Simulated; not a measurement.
# Na2Mo2N4, PBE +U: a self-consistent calculation at fixed positions

Program: an electronic-structure code (development build), plane waves with its own PAW datasets. The cell is a known structure type with other elements put in, at an estimated volume. It was generated, and needn't be a real material.

## Input

Lengths are in Å, energies in eV and positions fractional. Keys for the starting density, mixing and convergence are left out.

```yaml
crystal:
  lattice:
    - [3.005726, 0.0, 0.0]
    - [-1.502858, 2.60304, 0.0]
    - [0.0, 0.0, 10.894314]
  atoms:
    - { symbol: Na, position: [0.0, 0.0, 0.0] }
    - { symbol: Na, position: [0.0, 0.0, 0.5] }
    - { symbol: Mo, position: [0.33333, 0.66667, 0.75], spin: 2, spin_axis: [0.28721, 0.54223, 0.78962] }
    - { symbol: Mo, position: [0.66666, 0.33333, 0.25], spin: 2, spin_axis: [0.50714, 0.27321, -0.81741] }
    - { symbol: "N", position: [0.33333, 0.66667, 0.1384] }
    - { symbol: "N", position: [0.66666, 0.33333, 0.6384] }
    - { symbol: "N", position: [0.33333, 0.66667, 0.3616] }
    - { symbol: "N", position: [0.66667, 0.33334, 0.8616] }
kpoints:
  mp_grid: { grid: [7, 7, 2], shift: [0.0, 0.0, 0.0] }
magnetization:
  noncollinear: true
  spin_orbit: false
scf:
  occupations: { method: fermi_dirac }
hamiltonian:
  pseudopotentials: { kind: paw }
  xc: pbe
  hubbard:
    projectors: all-electron-ortho-atomic
    sites: [{ species: Mo, l: d, u: 2.58, j: 0.9 }]
basis:
  ecutwfc: 420
```

## Result

- Free energy: -14419.0258 eV per cell, -1802.3782 eV per atom (its zero depends on the PAW datasets)
- Energy extrapolated to zero smearing: -14418.9681 eV per cell
- Valence electrons: 66
- k-points at the start of the run: 98
- Spin: spinor wavefunctions
- Total spin moment of the cell: about (0.8, 0.8, 0.0) μB

Electrons near each atom are the smooth valence density's integral over a sphere (radii in Å: Na 1.40, Mo 1.40, N 1.02). The spheres may overlap, only waves up to 11 Å⁻¹ are summed, and the values aren't ionic charges. The spin moments are the program's own, under a smooth weight round each atom that overlaps its neighbours', so an atom can show some of a neighbour's spin and they needn't add up to the total.

| Atom | Electrons | Spin moment (x, y, z), μB |
|---|---|---|
| Na 1 | 8.79 | 0.01, 0.01, 0.00 |
| Na 2 | 8.79 | 0.01, 0.01, 0.00 |
| Mo 3 | 13.05 | 0.22, 0.24, 0.04 |
| Mo 4 | 13.05 | 0.23, 0.23, -0.03 |
| N 5 | 4.90 | 0.06, 0.06, -0.01 |
| N 6 | 4.90 | 0.06, 0.07, 0.01 |
| N 7 | 4.90 | 0.06, 0.06, -0.01 |
| N 8 | 4.90 | 0.06, 0.07, 0.01 |

Eigenvalues of the Hubbard occupation matrices (spin and orbital together):

- Mo 3 4d: 0.32 0.43 0.43 0.45 0.45 0.45 0.45 0.51 0.51 0.62
- Mo 4 4d: 0.32 0.43 0.43 0.45 0.45 0.45 0.45 0.51 0.51 0.62

Long-wave Fourier components of the smooth valence density, as its integral over the cell times exp(-iG·r), in electrons:

| h k l | d, Å | Re | Im |
|---|---|---|---|
| 0 0 2 | 5.447 | -9.56 | 0.00 |
| 0 0 4 | 2.724 | 14.6 | 0.00 |
| 0 1 0 | 2.603 | 0.03 | 0.00 |
| 1 0 0 | 2.603 | 0.03 | 0.00 |
| 1 -1 0 | 2.603 | 0.03 | 0.00 |
| 0 1 1 | 2.532 | -3.11 | 0.00 |
| 0 1 -1 | 2.532 | 3.11 | 0.00 |
| 1 0 1 | 2.532 | 3.11 | 0.00 |
| 1 0 -1 | 2.532 | -3.11 | 0.00 |
| 1 -1 1 | 2.532 | -3.11 | 0.00 |
| 1 -1 -1 | 2.532 | 3.11 | 0.00 |
| 0 1 2 | 2.349 | 18.4 | 0.00 |
| 0 1 -2 | 2.349 | 18.4 | 0.00 |
| 1 0 2 | 2.349 | 18.4 | 0.00 |

This state isn't known to be the ground state.
